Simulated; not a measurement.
# NdSi2Mn2, PBE +U: a self-consistent calculation at fixed positions

Program: an electronic-structure code (development build), plane waves with its own PAW datasets. The cell is a known structure type with other elements put in, at an estimated volume. It was generated, and needn't be a real material.

## Input

Lengths are in Å, energies in eV and positions fractional. Keys for the starting density, mixing and convergence are left out.

```yaml
crystal:
  lattice:
    - [0.0, 4.20194161, 0.0]
    - [4.20194161, 0.0, 0.0]
    - [2.1009708, 2.1009708, -4.88832242]
  atoms:
    - { symbol: Nd, position: [0.0, 0.0, 0.0], spin: 3.0 }
    - { symbol: Si, position: [0.373, 0.373, 0.254], spin: 0.0 }
    - { symbol: Si, position: [0.627, 0.627, 0.746], spin: 0.0 }
    - { symbol: Mn, position: [0.75, 0.25, 0.5], spin: -4.5 }
    - { symbol: Mn, position: [0.25, 0.75, 0.5], spin: 4.5 }
kpoints:
  mp_grid: { grid: [5, 5, 4], shift: [0.5, 0.5, 0.5] }
magnetization:
  spin_polarized: true
scf:
  occupations: { method: gaussian, width: 0.0296 }
hamiltonian:
  pseudopotentials: { kind: paw }
  xc: pbe
  hubbard:
    projectors: all-electron-ortho-atomic
    sites:
      - { species: Mn, l: d, u_eff: 3.53 }
      - { species: Nd, l: f, u_eff: 5.42 }
basis:
  ecutwfc: 420
```

## Result

- Free energy: -16397.7875 eV per cell, -3279.5575 eV per atom (its zero depends on the PAW datasets)
- Energy extrapolated to zero smearing: -16397.7872 eV per cell
- Valence electrons: 52
- k-points at the start of the run: 50 (the crystal's symmetry wasn't imposed)
- Spin: collinear
- Total spin moment of the cell: about 3.2 μB

Electrons near each atom are the smooth valence density's integral over a sphere (radii in Å: Nd 1.40, Si 1.40, Mn 1.40). The spheres may overlap, only waves up to 11 Å⁻¹ are summed, and the values aren't ionic charges. The spin moments are the program's own, from other spheres that don't overlap.

| Atom | Electrons | Spin moment, μB |
|---|---|---|
| Nd 1 | 11.50 | 3.06 |
| Si 2 | 3.72 | -0.01 |
| Si 3 | 3.72 | -0.01 |
| Mn 4 | 14.56 | -3.63 |
| Mn 5 | 14.55 | 3.67 |

Long-wave Fourier components of the smooth valence density, as its integral over the cell times exp(-iG·r), in electrons:

| h k l | d, Å | Re | Im |
|---|---|---|---|
| 0 0 1 | 4.888 | -15.7 | 0.00 |
| 0 1 0 | 3.861 | 5.82 | -0.01 |
| 1 0 0 | 3.861 | 5.82 | 0.01 |
| 0 1 1 | 3.861 | 5.82 | 0.01 |
| 1 0 1 | 3.861 | 5.82 | -0.01 |
| 1 1 1 | 2.971 | -12.1 | 0.00 |
| 1 -1 0 | 2.971 | -12.1 | 0.00 |
| 0 1 -1 | 2.575 | 6.20 | 0.01 |
| 1 0 -1 | 2.575 | 6.20 | 0.01 |
| 0 1 2 | 2.575 | 6.20 | 0.00 |
| 1 0 2 | 2.575 | 6.20 | -0.01 |
| 1 1 0 | 2.539 | 23.5 | 0.00 |
| 1 -1 1 | 2.539 | 23.5 | 0.00 |
| 1 -1 -1 | 2.539 | 23.5 | 0.00 |

This state isn't known to be the ground state. An open f shell has many self-consistent states, and a run often ends in a higher one.
